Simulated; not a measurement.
# Mo2Al2B2, PBE: a self-consistent calculation at fixed positions

Program: an electronic-structure code (development build), plane waves with its own PAW datasets. The cell is strained, with displaced atoms. It was generated, and needn't be a real material.

## Input

Lengths are in Å, energies in eV and positions fractional. Keys for the starting density, mixing and convergence are left out.

```yaml
crystal:
  lattice:
    - [3.223534, -0.014927, -0.025221]
    - [1.64425, -6.906321, -0.15886]
    - [0.024393, -0.064999, -3.150452]
  atoms:
    - { symbol: Mo, position: [0.404844, 0.180666, 0.748767] }
    - { symbol: Mo, position: [0.576292, 0.818397, 0.237176] }
    - { symbol: Al, position: [0.189866, 0.602377, 0.758603] }
    - { symbol: Al, position: [0.792244, 0.397321, 0.245177] }
    - { symbol: B, position: [0.96232, 0.071458, 0.262946] }
    - { symbol: B, position: [0.028185, 0.928844, 0.747512] }
kpoints:
  mp_grid: { grid: [6, 3, 6], shift: [0.0, 0.0, 0.5] }
magnetization:
  spin_polarized: false
scf:
  occupations: { method: fermi_dirac }
  lower_state_search: "off"
hamiltonian:
  pseudopotentials: { kind: paw }
  xc: pbe
basis:
  ecutwfc: 420
```

## Result

- Free energy: -11301.4300 eV per cell, -1883.5717 eV per atom (its zero depends on the PAW datasets)
- Energy extrapolated to zero smearing: -11301.4047 eV per cell
- Valence electrons: 40
- k-points at the start of the run: 54
- Spin: not polarised

Electrons near each atom are the smooth valence density's integral over a sphere (radii in Å: Mo 1.40, Al 1.40, B 1.15). The spheres may overlap, only waves up to 11 Å⁻¹ are summed, and the values aren't ionic charges.

| Atom | Electrons |
|---|---|
| Mo 1 | 12.97 |
| Mo 2 | 12.96 |
| Al 3 | 2.57 |
| Al 4 | 2.57 |
| B 5 | 3.23 |
| B 6 | 3.23 |

Long-wave Fourier components of the smooth valence density, as the integral over the cell of the density times exp(-iG·r), in electrons:

| h k l | d, Å | Re | Im |
|---|---|---|---|
| 0 1 0 | 6.894 | 11.4 | 0.02 |
| 0 2 0 | 3.447 | -8.90 | -0.07 |
| 0 0 1 | 3.148 | 0.51 | 0.03 |
| 1 1 0 | 3.145 | -10.1 | -0.73 |
| 1 0 0 | 3.132 | -10.6 | -0.72 |
| 0 1 1 | 2.910 | 11.9 | 0.72 |
| 0 1 -1 | 2.820 | -11.4 | 0.58 |
| 1 2 0 | 2.650 | 3.55 | 0.17 |
| 1 -1 0 | 2.628 | 2.75 | 0.11 |
| 0 2 1 | 2.374 | 7.12 | 0.48 |
| 0 3 0 | 2.298 | -10.0 | -0.09 |
| 0 2 -1 | 2.278 | -7.22 | 0.36 |
| 1 1 1 | 2.252 | -6.76 | -0.67 |
| 1 0 1 | 2.227 | 5.18 | 0.52 |

This state isn't known to be the ground state.
